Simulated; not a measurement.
# Co12S8Sn8, PBE: a self-consistent calculation at fixed positions

Program: an electronic-structure code (development build), plane waves with its own PAW datasets. The cell is a crystal's, with a point defect. It was generated, and needn't be a real material.

## Input

Lengths are in Å, energies in eV and positions fractional. Keys for the starting density, mixing and convergence are left out.

```yaml
crystal:
  lattice:
    - [5.205785, 3.175318, -4.299453]
    - [-5.238646, 9.529321, -0.03786]
    - [2.650588, 1.588421, 4.358383]
  atoms:
    - { symbol: Co, position: [0.258598, 0.634195, 0.776807] }
    - { symbol: Co, position: [0.252896, 0.139502, 0.740358] }
    - { symbol: Co, position: [0.744509, 0.889094, 0.242072] }
    - { symbol: Co, position: [0.773258, 0.369646, 0.254031] }
    - { symbol: Co, position: [0.975515, 0.000949, 0.491597] }
    - { symbol: Co, position: [0.998028, 0.501849, 0.52618] }
    - { symbol: Co, position: [0.483422, 0.751378, 0.981147] }
    - { symbol: S, position: [0.498149, 0.253583, 0.950988] }
    - { symbol: Co, position: [0.251652, 0.377639, 0.754219] }
    - { symbol: Co, position: [0.254569, 0.877673, 0.73411] }
    - { symbol: Co, position: [0.750413, 0.113984, 0.231737] }
    - { symbol: Co, position: [0.734386, 0.61976, 0.265456] }
    - { symbol: S, position: [0.200619, 0.257033, 0.035217] }
    - { symbol: S, position: [0.218061, 0.746613, 0.054831] }
    - { symbol: S, position: [0.722316, 0.992607, 0.577163] }
    - { symbol: S, position: [0.726329, 0.499613, 0.563739] }
    - { symbol: S, position: [0.282183, 0.514703, 0.441321] }
    - { symbol: S, position: [0.289868, 0.991577, 0.412704] }
    - { symbol: S, position: [0.794479, 0.252389, 0.950838] }
    - { symbol: Co, position: [0.783784, 0.754223, 0.928316] }
    - { symbol: Sn, position: [0.001451, 0.247183, 0.521068] }
    - { symbol: Sn, position: [0.99647, 0.74861, 0.473997] }
    - { symbol: Sn, position: [0.500057, 0.504824, 0.009247] }
    - { symbol: Sn, position: [0.503843, 0.012715, 0.996451] }
    - { symbol: Sn, position: [0.987231, 0.992825, 0.988121] }
    - { symbol: Sn, position: [0.991605, 0.510366, 0.99323] }
    - { symbol: Sn, position: [0.487295, 0.757206, 0.499505] }
    - { symbol: Sn, position: [0.497505, 0.248958, 0.500356] }
kpoints:
  mp_grid: { grid: [3, 2, 4], shift: [0.0, 0.5, 0.0] }
magnetization:
  spin_polarized: false
scf:
  occupations: { method: fermi_dirac, width: 0.0621 }
  lower_state_search: "off"
hamiltonian:
  pseudopotentials: { kind: paw }
  xc: pbe
basis:
  ecutwfc: 420
```

## Result

- Free energy: -116923.5894 eV per cell, -4175.8425 eV per atom (its zero depends on the PAW datasets)
- Energy extrapolated to zero smearing: -116923.4136 eV per cell
- Valence electrons: 364
- k-points at the start of the run: 12
- Spin: not polarised

Electrons near each atom are the smooth valence density's integral over a sphere (radii in Å: Co 1.39, S 1.32, Sn 1.40). The spheres may overlap, only waves up to 11 Å⁻¹ are summed, and the values aren't ionic charges.

| Atom | Electrons |
|---|---|
| Co 1 | 17.49 |
| Co 2 | 17.22 |
| Co 3 | 17.19 |
| Co 4 | 17.20 |
| Co 5 | 17.37 |
| Co 6 | 17.36 |
| Co 7 | 17.29 |
| S 8 | 5.73 |
| Co 9 | 17.39 |
| Co 10 | 17.19 |
| Co 11 | 17.24 |
| Co 12 | 17.16 |
| S 13 | 5.82 |
| S 14 | 5.98 |
| S 15 | 5.87 |
| S 16 | 5.83 |
| S 17 | 5.55 |
| S 18 | 5.49 |
| S 19 | 5.75 |
| Co 20 | 16.61 |
| Sn 21 | 12.33 |
| Sn 22 | 12.25 |
| Sn 23 | 12.30 |
| Sn 24 | 12.37 |
| Sn 25 | 12.33 |
| Sn 26 | 12.31 |
| Sn 27 | 12.34 |
| Sn 28 | 12.34 |

Long-wave Fourier components of the smooth valence density, as its integral over the cell times exp(-iG·r), in electrons:

| h k l | d, Å | Re | Im |
|---|---|---|---|
| 0 1 0 | 10.864 | 2.18 | 22.5 |
| 1 0 0 | 7.455 | 12.7 | 12.5 |
| 1 1 0 | 6.262 | -9.31 | -5.59 |
| 1 -1 0 | 6.039 | 5.89 | 16.9 |
| 0 2 0 | 5.432 | 1.01 | -1.28 |
| 0 0 1 | 5.342 | 0.97 | 10.7 |
| 0 1 1 | 4.829 | -2.91 | 15.8 |
| 0 1 -1 | 4.759 | 1.49 | 23.9 |
| 1 2 0 | 4.474 | 37.5 | 7.73 |
| 1 0 1 | 4.346 | 61.6 | 7.12 |
| 1 0 -1 | 4.338 | -138 | 8.08 |
| 1 -2 0 | 4.311 | 38.6 | 0.89 |
| 1 1 1 | 4.089 | -4.72 | -11.5 |
| 1 1 -1 | 4.039 | -6.00 | 7.05 |

This state isn't known to be the ground state.
